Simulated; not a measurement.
# NaLi5Ge4, PBE: a self-consistent calculation at fixed positions

Program: an electronic-structure code (development build), plane waves with its own PAW datasets. The cell is a known structure type with other elements put in, then strained and with its atoms displaced. It was generated, and needn't be a real material.

## Input

Lengths are in Å, energies in eV and positions fractional. Keys for the starting density, mixing and convergence are left out.

```yaml
crystal:
  lattice:
    - [4.59118, -0.085381, 0.065443]
    - [-2.369532, 4.096334, 0.021251]
    - [-2.173326, 1.533811, 9.463774]
  atoms:
    - { symbol: Na, position: [0.498282, 0.552652, 0.498952] }
    - { symbol: Li, position: [0.563871, 0.362545, 0.770392] }
    - { symbol: Li, position: [0.967029, 0.06983, 0.824619] }
    - { symbol: Ge, position: [0.7351, 0.206007, 0.30777] }
    - { symbol: Ge, position: [0.684864, 0.355153, 0.040654] }
    - { symbol: Li, position: [0.832224, 0.154094, 0.552301] }
    - { symbol: Ge, position: [0.244763, 0.763936, 0.659458] }
    - { symbol: Li, position: [0.116844, 0.965464, 0.182372] }
    - { symbol: Ge, position: [0.283175, 0.663514, 0.926515] }
    - { symbol: Li, position: [0.131262, 0.872661, 0.392271] }
kpoints:
  mp_grid: { grid: [5, 5, 2], shift: [0.5, 0.0, 0.0] }
magnetization:
  spin_polarized: false
scf:
  occupations: { method: fermi_dirac }
  lower_state_search: "off"
hamiltonian:
  pseudopotentials: { kind: paw }
  xc: pbe
basis:
  ecutwfc: 420
```

## Result

- Free energy: -19690.6374 eV per cell, -1969.0637 eV per atom (its zero depends on the PAW datasets)
- Energy extrapolated to zero smearing: -19690.6015 eV per cell
- Valence electrons: 80
- k-points at the start of the run: 26
- Spin: not polarised

Electrons near each atom are the smooth valence density's integral over a sphere (radii in Å: Na 1.40, Li 1.40, Ge 1.40). The spheres may overlap, only waves up to 11 Å⁻¹ are summed, and the values aren't ionic charges.

| Atom | Electrons |
|---|---|
| Na 1 | 8.43 |
| Li 2 | 2.74 |
| Li 3 | 2.63 |
| Ge 4 | 12.89 |
| Ge 5 | 12.78 |
| Li 6 | 2.91 |
| Ge 7 | 12.94 |
| Li 8 | 2.65 |
| Ge 9 | 12.78 |
| Li 10 | 2.89 |

Long-wave Fourier components of the smooth valence density, as its integral over the cell times exp(-iG·r), in electrons:

| h k l | d, Å | Re | Im |
|---|---|---|---|
| 0 0 1 | 9.473 | 2.23 | 3.10 |
| 0 0 2 | 4.736 | 8.39 | 2.45 |
| 1 -1 -1 | 4.010 | -1.64 | -5.06 |
| 0 1 0 | 3.994 | -10.1 | 1.22 |
| 0 1 1 | 3.925 | -28.4 | -9.34 |
| 1 -1 0 | 3.914 | -25.9 | -1.66 |
| 1 0 0 | 3.913 | -10.5 | -0.70 |
| 1 0 -1 | 3.748 | -22.1 | 2.03 |
| 1 -1 -2 | 3.504 | 17.9 | 0.88 |
| 1 0 1 | 3.498 | 22.2 | 0.79 |
| 0 1 -1 | 3.476 | 13.5 | 0.33 |
| 0 1 2 | 3.344 | -13.6 | 4.39 |
| 1 -1 1 | 3.322 | -11.6 | -5.80 |
| 1 0 -2 | 3.173 | -7.66 | -0.27 |

This state isn't known to be the ground state.
